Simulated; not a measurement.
# Ti4Ge4Nd4, r2SCAN: a self-consistent calculation at fixed positions

Program: an electronic-structure code (development build), plane waves with its own PAW datasets. The cell matches entry 1526896 of the Crystallography Open Database, at 0.975 times its volume per atom.

## Input

Lengths are in Å, energies in eV and positions fractional. Keys for the starting density, mixing and convergence are left out.

```yaml
crystal:
  lattice:
    - [4.07472585, 4.07472585, 0.0]
    - [4.07472585, -4.07472585, 0.0]
    - [0.0, 0.0, 7.76874738]
  atoms:
    - { symbol: Ti, position: [0.0, 0.75, 0.0], spin: 1.0 }
    - { symbol: Ti, position: [0.5, 0.25, 0.0], spin: 1.0 }
    - { symbol: Ti, position: [0.0, 0.25, 0.0], spin: 1.0 }
    - { symbol: Ti, position: [0.5, 0.75, 0.0], spin: 1.0 }
    - { symbol: Ge, position: [0.25, 0.0, 0.225] }
    - { symbol: Ge, position: [0.75, 0.5, 0.225] }
    - { symbol: Ge, position: [0.25, 0.5, 0.775] }
    - { symbol: Ge, position: [0.75, 0.0, 0.775] }
    - { symbol: Nd, position: [0.25, 0.0, 0.652], spin: 3.0 }
    - { symbol: Nd, position: [0.75, 0.5, 0.652], spin: 3.0 }
    - { symbol: Nd, position: [0.25, 0.5, 0.348], spin: 3.0 }
    - { symbol: Nd, position: [0.75, 0.0, 0.348], spin: 3.0 }
kpoints:
  mp_grid: { grid: [3, 3, 3], shift: [0.0, 0.0, 0.0] }
magnetization:
  spin_polarized: true
scf:
  occupations: { method: fermi_dirac }
hamiltonian:
  pseudopotentials: { kind: paw }
  xc: r2scan
basis:
  ecutwfc: 500
```

## Result

- Free energy: -56619.0639 eV per cell, -4718.2553 eV per atom (its zero depends on the PAW datasets)
- Energy extrapolated to zero smearing: -56618.8999 eV per cell
- Valence electrons: 160
- k-points at the start of the run: 14 (the crystal's symmetry wasn't imposed)
- Spin: collinear
- Total spin moment of the cell: about 19.9 μB

Electrons near each atom are the smooth valence density's integral over a sphere (radii in Å: Ti 1.40, Ge 1.40, Nd 1.40). The spheres may overlap, only waves up to 11 Å⁻¹ are summed, and the values aren't ionic charges. The spin moments are the program's own, from other spheres that don't overlap.

| Atom | Electrons | Spin moment, μB |
|---|---|---|
| Ti 1 | 10.90 | 0.81 |
| Ti 2 | 10.90 | 0.81 |
| Ti 3 | 10.91 | 0.83 |
| Ti 4 | 10.91 | 0.83 |
| Ge 5 | 13.23 | -0.08 |
| Ge 6 | 13.23 | -0.08 |
| Ge 7 | 13.23 | -0.08 |
| Ge 8 | 13.23 | -0.08 |
| Nd 9 | 11.56 | 3.35 |
| Nd 10 | 11.56 | 3.35 |
| Nd 11 | 11.56 | 3.35 |
| Nd 12 | 11.56 | 3.35 |

Long-wave Fourier components of the smooth valence density, as its integral over the cell times exp(-iG·r), in electrons:

| h k l | d, Å | Re | Im |
|---|---|---|---|
| 0 0 1 | 7.769 | 23.9 | 0.00 |
| 0 0 2 | 3.884 | -19.1 | 0.00 |
| 1 1 1 | 3.608 | -16.3 | -0.01 |
| 1 1 -1 | 3.608 | 16.3 | 0.00 |
| 1 -1 1 | 3.608 | -16.3 | 0.01 |
| 1 -1 -1 | 3.608 | 16.3 | 0.00 |
| 0 2 0 | 2.881 | 34.7 | 0.00 |
| 2 0 0 | 2.881 | -34.7 | 0.00 |
| 1 1 2 | 2.812 | -34.0 | -0.01 |
| 1 1 -2 | 2.812 | 34.0 | -0.01 |
| 1 -1 2 | 2.812 | -34.0 | 0.01 |
| 1 -1 -2 | 2.812 | 34.0 | 0.01 |
| 0 2 1 | 2.701 | -33.9 | 0.00 |
| 0 2 -1 | 2.701 | -33.9 | 0.00 |

This state isn't known to be the ground state. An open f shell has many self-consistent states, and a run often ends in a higher one.
